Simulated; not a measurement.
# SiONCH5, PBE: a self-consistent calculation at fixed positions

Program: an electronic-structure code (development build), plane waves with its own PAW datasets. The system is an isolated atom, molecule or cluster in a periodic box.

## Input

Lengths are in Å, energies in eV and positions fractional. Keys for the starting density, mixing and convergence are left out.

```yaml
crystal:
  lattice:
    - [11.733794, 0.0, 0.0]
    - [0.0, 11.122302, 0.0]
    - [0.0, 0.0, 9.786712]
  atoms:
    - { symbol: Si, position: [0.595693728, 0.55166243, 0.480691513] }
    - { symbol: O, position: [0.504319187, 0.534407515, 0.628654745] }
    - { symbol: "N", position: [0.401479123, 0.493707231, 0.590145001] }
    - { symbol: C, position: [0.379152512, 0.379889954, 0.587334357] }
    - { symbol: H, position: [0.539160373, 0.501774115, 0.3606547] }
    - { symbol: H, position: [0.699191599, 0.4996201, 0.498009014] }
    - { symbol: H, position: [0.611721502, 0.682653471, 0.461189583] }
    - { symbol: H, position: [0.428233851, 0.317346529, 0.6393453] }
    - { symbol: H, position: [0.300808401, 0.35845954, 0.565227331] }
kpoints:
  mp_grid: { grid: [1, 1, 1], shift: [0.0, 0.0, 0.0] }
magnetization:
  spin_polarized: false
scf:
  occupations: { method: fermi_dirac }
  lower_state_search: "off"
hamiltonian:
  pseudopotentials: { kind: paw }
  xc: pbe
basis:
  ecutwfc: 420
```

## Result

- Free energy: -1914.5258 eV per cell, -212.7251 eV per atom (its zero depends on the PAW datasets)
- Energy extrapolated to zero smearing: -1914.5258 eV per cell
- Valence electrons: 24
- k-points at the start of the run: 1
- Spin: not polarised

Electrons near each atom are the smooth valence density's integral over a sphere (radii in Å: Si 1.40, O 0.95, N 1.02, C 1.06, H 0.66). The spheres may overlap, only waves up to 11 Å⁻¹ are summed, and the values aren't ionic charges.

| Atom | Electrons |
|---|---|
| Si 1 | 4.33 |
| O 2 | 5.91 |
| N 3 | 5.54 |
| C 4 | 4.92 |
| H 5 | 0.74 |
| H 6 | 0.81 |
| H 7 | 0.73 |
| H 8 | 0.94 |
| H 9 | 1.03 |

Long-wave Fourier components of the smooth valence density, as its integral over the cell times exp(-iG·r), in electrons:

| h k l | d, Å | Re | Im |
|---|---|---|---|
| 1 0 0 | 11.734 | -18.8 | -2.89 |
| 0 1 0 | 11.122 | -20.2 | -1.00 |
| 0 0 1 | 9.787 | -18.8 | 8.53 |
| 1 1 0 | 8.072 | 12.1 | 2.25 |
| 1 -1 0 | 8.072 | 20.0 | 1.98 |
| 1 0 1 | 7.516 | 18.2 | -5.12 |
| 1 0 -1 | 7.516 | 10.5 | 9.17 |
| 0 1 1 | 7.347 | 17.4 | -6.62 |
| 0 1 -1 | 7.347 | 14.0 | 8.01 |
| 1 1 1 | 6.227 | -12.8 | 3.46 |
| 1 1 -1 | 6.227 | -4.93 | -6.52 |
| 1 -1 1 | 6.227 | -17.5 | 5.99 |
| 1 -1 -1 | 6.227 | -13.5 | -8.91 |
| 2 0 0 | 5.867 | 8.20 | 4.20 |

This state isn't known to be the ground state.
